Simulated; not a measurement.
# TiNi, r2SCAN0: a self-consistent calculation at fixed positions

Program: an electronic-structure code (development build), plane waves with its own PAW datasets. The cell is a known structure type with other elements put in, at an estimated volume. It was generated, and needn't be a real material.

## Input

Lengths are in Å, energies in eV and positions fractional. Keys for the starting density, mixing and convergence are left out.

```yaml
crystal:
  lattice:
    - [2.861281, 0.0, 0.0]
    - [0.0, 2.861281, 0.0]
    - [0.0, 0.0, 2.861281]
  atoms:
    - { symbol: Ti, position: [0.0, 0.0, 0.0], spin: 1.0 }
    - { symbol: Ni, position: [0.5, 0.5, 0.5], spin: -2.0 }
kpoints:
  mp_grid: { grid: [6, 6, 6], shift: [0, 0, 0] }
magnetization:
  spin_polarized: true
scf:
  occupations: { method: fermi_dirac, width: 0.0154 }
hamiltonian:
  pseudopotentials: { kind: paw }
  xc: r2scan0
basis:
  ecutwfc: 500
```

## Result

- Free energy: -8345.8201 eV per cell, -4172.9101 eV per atom (its zero depends on the PAW datasets)
- Energy extrapolated to zero smearing: -8345.8201 eV per cell
- Valence electrons: 30
- k-points at the start of the run: 20
- Spin: collinear
- Total spin moment of the cell: about -2.0 μB

Electrons near each atom are the smooth valence density's integral over a sphere (radii in Å: Ti 1.40, Ni 1.38). The spheres may overlap, only waves up to 11 Å⁻¹ are summed, and the values aren't ionic charges. The spin moments are the program's own, from other spheres that don't overlap.

| Atom | Electrons | Spin moment, μB |
|---|---|---|
| Ti 1 | 11.38 | -0.65 |
| Ni 2 | 18.18 | -1.26 |

Long-wave Fourier components of the smooth valence density, as its integral over the cell times exp(-iG·r), in electrons:

| h k l | d, Å | Re | Im |
|---|---|---|---|
| 0 0 1 | 2.861 | -6.29 | 0.00 |
| 0 1 0 | 2.861 | -6.28 | 0.00 |
| 1 0 0 | 2.861 | -6.28 | 0.00 |
| 0 1 1 | 2.023 | 15.3 | 0.00 |
| 0 1 -1 | 2.023 | 15.3 | 0.00 |
| 1 0 1 | 2.023 | 15.3 | 0.00 |
| 1 0 -1 | 2.023 | 15.3 | 0.00 |
| 1 1 0 | 2.023 | 15.3 | 0.00 |
| 1 -1 0 | 2.023 | 15.3 | 0.00 |
| 1 1 1 | 1.652 | -5.07 | 0.00 |
| 1 1 -1 | 1.652 | -5.07 | 0.00 |
| 1 -1 1 | 1.652 | -5.07 | 0.00 |
| 1 -1 -1 | 1.652 | -5.07 | 0.00 |
| 0 0 2 | 1.431 | 10.1 | 0.00 |

This state isn't known to be the ground state.
